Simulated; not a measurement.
# Yb2Cd4Sb3, r2SCAN: a self-consistent calculation at fixed positions

Program: an electronic-structure code (development build), plane waves with its own PAW datasets. The cell is a crystal's, with a point defect. It was generated, and needn't be a real material.

## Input

Lengths are in Å, energies in eV and positions fractional. Keys for the starting density, mixing and convergence are left out.

```yaml
crystal:
  lattice:
    - [7.30871, 4.221148, -0.001675]
    - [-2.458879, 4.260365, 0.00906]
    - [-0.00883, 0.012112, 8.043473]
  atoms:
    - { symbol: Yb, position: [0.007331, 0.019543, 0.029772] }
    - { symbol: Yb, position: [0.492516, 0.505425, 0.021647] }
    - { symbol: Cd, position: [0.173056, 0.479251, 0.585834] }
    - { symbol: Cd, position: [0.668033, 0.015571, 0.603942] }
    - { symbol: Cd, position: [0.325263, 0.012692, 0.361946] }
    - { symbol: Cd, position: [0.824621, 0.513422, 0.378392] }
    - { symbol: Sb, position: [0.140674, 0.511675, 0.286976] }
    - { symbol: Sb, position: [0.674531, 0.979233, 0.225493] }
    - { symbol: Sb, position: [0.327151, 0.985561, 0.756326] }
kpoints:
  mp_grid: { grid: [2, 4, 3], shift: [0.0, 0.0, 0.5] }
magnetization:
  spin_polarized: false
scf:
  occupations: { method: fermi_dirac }
  lower_state_search: standard
hamiltonian:
  pseudopotentials: { kind: paw }
  xc: r2scan
basis:
  ecutwfc: 500
```

## Result

- Free energy: -80182.5841 eV per cell, -8909.1760 eV per atom (its zero depends on the PAW datasets)
- Energy extrapolated to zero smearing: -80182.4883 eV per cell
- Valence electrons: 173
- k-points at the start of the run: 14
- Spin: not polarised

Electrons near each atom are the smooth valence density's integral over a sphere (radii in Å: Yb 1.40, Cd 1.40, Sb 1.40). The spheres may overlap, only waves up to 11 Å⁻¹ are summed, and the values aren't ionic charges.

| Atom | Electrons |
|---|---|
| Yb 1 | 21.91 |
| Yb 2 | 21.90 |
| Cd 3 | 18.78 |
| Cd 4 | 18.59 |
| Cd 5 | 18.64 |
| Cd 6 | 18.66 |
| Sb 7 | 13.32 |
| Sb 8 | 13.15 |
| Sb 9 | 13.06 |

Long-wave Fourier components of the smooth valence density, as its integral over the cell times exp(-iG·r), in electrons:

| h k l | d, Å | Re | Im |
|---|---|---|---|
| 1 0 0 | 8.440 | -4.64 | -12.9 |
| 0 0 1 | 8.043 | -13.1 | -26.6 |
| 1 0 -1 | 5.824 | -14.2 | 11.2 |
| 1 0 1 | 5.822 | 6.27 | -8.09 |
| 0 1 0 | 4.919 | 12.1 | -2.01 |
| 1 1 0 | 4.250 | -11.7 | 5.57 |
| 1 -1 0 | 4.249 | -6.36 | 10.9 |
| 2 0 0 | 4.220 | -13.3 | -11.9 |
| 0 1 1 | 4.203 | 9.57 | 11.8 |
| 0 1 -1 | 4.190 | 3.84 | -9.18 |
| 0 0 2 | 4.022 | 14.2 | -7.60 |
| 1 1 1 | 3.763 | 51.9 | -2.48 |
| 1 -1 -1 | 3.763 | 65.5 | 0.20 |
| 1 1 -1 | 3.753 | 67.4 | -13.1 |

This state isn't known to be the ground state.
